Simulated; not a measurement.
# Fe2O2Br2, PBE +U: a self-consistent calculation at fixed positions

Program: an electronic-structure code (development build), plane waves with its own PAW datasets. The cell is a known structure type with other elements put in, then strained and with its atoms displaced. It was generated, and needn't be a real material.

## Input

Lengths are in Å, energies in eV and positions fractional. Keys for the starting density, mixing and convergence are left out.

```yaml
crystal:
  lattice:
    - [3.852386, -0.039091, -0.013735]
    - [-0.082874, 8.590969, 0.017622]
    - [-0.012087, 0.007315, 3.591639]
  atoms:
    - { symbol: Fe, position: [0.010794, 0.087093, 0.5038], spin: 4.0 }
    - { symbol: Fe, position: [0.504225, 0.899916, 0.996861], spin: -4.0 }
    - { symbol: O, position: [0.994545, 0.918178, 0.98517] }
    - { symbol: O, position: [0.492584, 0.086761, 0.493437] }
    - { symbol: Br, position: [0.003981, 0.299298, 4.7e-05] }
    - { symbol: Br, position: [0.494253, 0.702112, 0.509674] }
kpoints:
  mp_grid: { grid: [5, 2, 5], shift: [0.0, 0.5, 0.0] }
magnetization:
  spin_polarized: true
scf:
  occupations: { method: fermi_dirac, width: 0.0595 }
hamiltonian:
  pseudopotentials: { kind: paw }
  xc: pbe
  hubbard:
    projectors: all-electron-ortho-atomic
    sites: [{ species: Fe, l: d, u: 5.65, j: 0.48 }]
basis:
  ecutwfc: 420
```

## Result

- Free energy: -15657.3193 eV per cell, -2609.5532 eV per atom (its zero depends on the PAW datasets)
- Energy extrapolated to zero smearing: -15657.3193 eV per cell
- Valence electrons: 58
- k-points at the start of the run: 25
- Spin: collinear
- Total spin moment of the cell: about 0.0 μB

Electrons near each atom are the smooth valence density's integral over a sphere (radii in Å: Fe 1.40, O 0.95, Br 1.40). The spheres may overlap, only waves up to 11 Å⁻¹ are summed, and the values aren't ionic charges. The spin moments are the program's own, from other spheres that don't overlap.

| Atom | Electrons | Spin moment, μB |
|---|---|---|
| Fe 1 | 15.47 | 3.68 |
| Fe 2 | 15.46 | -3.70 |
| O 3 | 5.68 | -0.04 |
| O 4 | 5.66 | 0.02 |
| Br 5 | 6.08 | 0.23 |
| Br 6 | 6.12 | -0.21 |

Long-wave Fourier components of the smooth valence density, as its integral over the cell times exp(-iG·r), in electrons:

| h k l | d, Å | Re | Im |
|---|---|---|---|
| 0 1 0 | 8.590 | 31.3 | 0.85 |
| 0 2 0 | 4.295 | 7.54 | 0.75 |
| 1 0 0 | 3.852 | -0.03 | -0.83 |
| 0 0 1 | 3.592 | 0.00 | 1.02 |
| 1 -1 0 | 3.541 | 1.35 | 14.9 |
| 1 1 0 | 3.489 | -0.22 | -15.6 |
| 0 1 1 | 3.318 | -1.01 | 11.9 |
| 0 1 -1 | 3.309 | 0.02 | 10.7 |
| 1 -2 0 | 2.896 | 3.17 | 9.43 |
| 0 3 0 | 2.863 | -0.27 | -0.57 |
| 1 2 0 | 2.840 | 0.63 | -9.71 |
| 0 2 1 | 2.761 | -1.75 | 29.8 |
| 0 2 -1 | 2.750 | -0.96 | 29.4 |
| 1 0 -1 | 2.636 | -8.14 | 0.88 |

This state isn't known to be the ground state.
